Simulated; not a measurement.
# Cl2O2Sn2, PBE: a self-consistent calculation at fixed positions

Program: an electronic-structure code (development build), plane waves with its own PAW datasets. The cell is a known structure type with other elements put in, at an estimated volume. It was generated, and needn't be a real material.

## Input

Lengths are in Å, energies in eV and positions fractional. Keys for the starting density, mixing and convergence are left out.

```yaml
crystal:
  lattice:
    - [3.950918, 0.0, 0.0]
    - [0.0, 3.950918, 0.0]
    - [0.0, 0.0, 6.696807]
  atoms:
    - { symbol: Cl, position: [0.0, 0.5, 0.635] }
    - { symbol: Cl, position: [0.5, 0.0, 0.365] }
    - { symbol: O, position: [0.0, 0.0, 0.0] }
    - { symbol: O, position: [0.5, 0.5, 0.0] }
    - { symbol: Sn, position: [0.0, 0.5, 0.18] }
    - { symbol: Sn, position: [0.5, 0.0, 0.82] }
kpoints:
  mp_grid: { grid: [5, 5, 3], shift: [0.5, 0.5, 0.0] }
magnetization:
  spin_polarized: false
scf:
  occupations: { method: cold, width: 0.0311 }
  lower_state_search: "off"
hamiltonian:
  pseudopotentials: { kind: paw }
  xc: pbe
basis:
  ecutwfc: 420
```

## Result

- Free energy: -15343.0252 eV per cell, -2557.1709 eV per atom (its zero depends on the PAW datasets)
- Energy extrapolated to zero smearing: -15343.0253 eV per cell
- Valence electrons: 54
- k-points at the start of the run: 12
- Spin: not polarised

Electrons near each atom are the smooth valence density's integral over a sphere (radii in Å: Cl 1.28, O 0.95, Sn 1.40). The spheres may overlap, only waves up to 11 Å⁻¹ are summed, and the values aren't ionic charges.

| Atom | Electrons |
|---|---|
| Cl 1 | 6.17 |
| Cl 2 | 6.17 |
| O 3 | 5.58 |
| O 4 | 5.58 |
| Sn 5 | 11.96 |
| Sn 6 | 11.96 |

Long-wave Fourier components of the smooth valence density, as its integral over the cell times exp(-iG·r), in electrons:

| h k l | d, Å | Re | Im |
|---|---|---|---|
| 0 0 1 | 6.697 | 13.6 | 0.00 |
| 0 1 1 | 3.403 | 0.00 | 9.88 |
| 0 1 -1 | 3.403 | 0.00 | -9.88 |
| 1 0 1 | 3.403 | 0.00 | -9.88 |
| 1 0 -1 | 3.403 | 0.00 | 9.88 |
| 0 0 2 | 3.348 | -2.72 | 0.00 |
| 1 1 0 | 2.794 | -12.9 | 0.00 |
| 1 -1 0 | 2.794 | -12.9 | 0.00 |
| 1 1 1 | 2.578 | 5.63 | 0.00 |
| 1 1 -1 | 2.578 | 5.63 | 0.00 |
| 1 -1 1 | 2.578 | 5.63 | 0.00 |
| 1 -1 -1 | 2.578 | 5.63 | 0.00 |
| 0 1 2 | 2.554 | 0.00 | 16.0 |
| 0 1 -2 | 2.554 | 0.00 | -16.0 |

This state isn't known to be the ground state.
